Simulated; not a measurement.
# P2Ir4, PBE: a self-consistent calculation at fixed positions

Program: an electronic-structure code (development build), plane waves with its own PAW datasets. The cell is strained, with displaced atoms. It was generated, and needn't be a real material.

## Input

Lengths are in Å, energies in eV and positions fractional. Keys for the starting density, mixing and convergence are left out.

```yaml
crystal:
  lattice:
    - [-2.810804, -0.040279, 2.665938]
    - [2.802238, 0.065278, 2.657372]
    - [0.105557, 5.586071, 0.024999]
  atoms:
    - { symbol: P, position: [0.020709, 0.006406, 0.994546] }
    - { symbol: P, position: [0.516786, 0.505399, 0.49967] }
    - { symbol: Ir, position: [0.99565, 0.484262, 0.235695] }
    - { symbol: Ir, position: [0.518784, 0.016235, 0.742043] }
    - { symbol: Ir, position: [0.985665, 0.511297, 0.758293] }
    - { symbol: Ir, position: [0.503532, 0.995668, 0.241149] }
kpoints:
  mp_grid: { grid: [5, 5, 3], shift: [0.0, 0.5, 0.5] }
magnetization:
  spin_polarized: false
scf:
  occupations: { method: fermi_dirac }
  lower_state_search: "off"
hamiltonian:
  pseudopotentials: { kind: paw }
  xc: pbe
basis:
  ecutwfc: 420
```

## Result

- Free energy: -49254.1771 eV per cell, -8209.0295 eV per atom (its zero depends on the PAW datasets)
- Energy extrapolated to zero smearing: -49254.1443 eV per cell
- Valence electrons: 78
- k-points at the start of the run: 38
- Spin: not polarised

Electrons near each atom are the smooth valence density's integral over a sphere (radii in Å: P 1.39, Ir 1.40). The spheres may overlap, only waves up to 11 Å⁻¹ are summed, and the values aren't ionic charges.

| Atom | Electrons |
|---|---|
| P 1 | 6.03 |
| P 2 | 5.81 |
| Ir 3 | 16.42 |
| Ir 4 | 16.46 |
| Ir 5 | 16.49 |
| Ir 6 | 16.43 |

Long-wave Fourier components of the smooth valence density, as its integral over the cell times exp(-iG·r), in electrons:

| h k l | d, Å | Re | Im |
|---|---|---|---|
| 0 0 1 | 5.583 | 2.13 | 0.15 |
| 1 0 0 | 3.868 | 0.03 | 3.07 |
| 0 1 0 | 3.855 | 0.02 | -1.27 |
| 0 1 1 | 3.222 | 2.11 | -0.16 |
| 1 0 -1 | 3.209 | 7.06 | -0.57 |
| 1 0 1 | 3.151 | 3.55 | -0.30 |
| 0 1 -1 | 3.125 | 2.73 | -0.09 |
| 1 -1 0 | 2.805 | -34.0 | -0.49 |
| 0 0 2 | 2.792 | -33.7 | -2.55 |
| 1 1 0 | 2.662 | -32.0 | 0.14 |
| 1 -1 -1 | 2.545 | -3.44 | -0.10 |
| 1 -1 1 | 2.469 | 0.96 | 0.08 |
| 1 1 1 | 2.411 | -3.70 | -0.08 |
| 1 1 -1 | 2.394 | 1.39 | -0.34 |

This state isn't known to be the ground state.
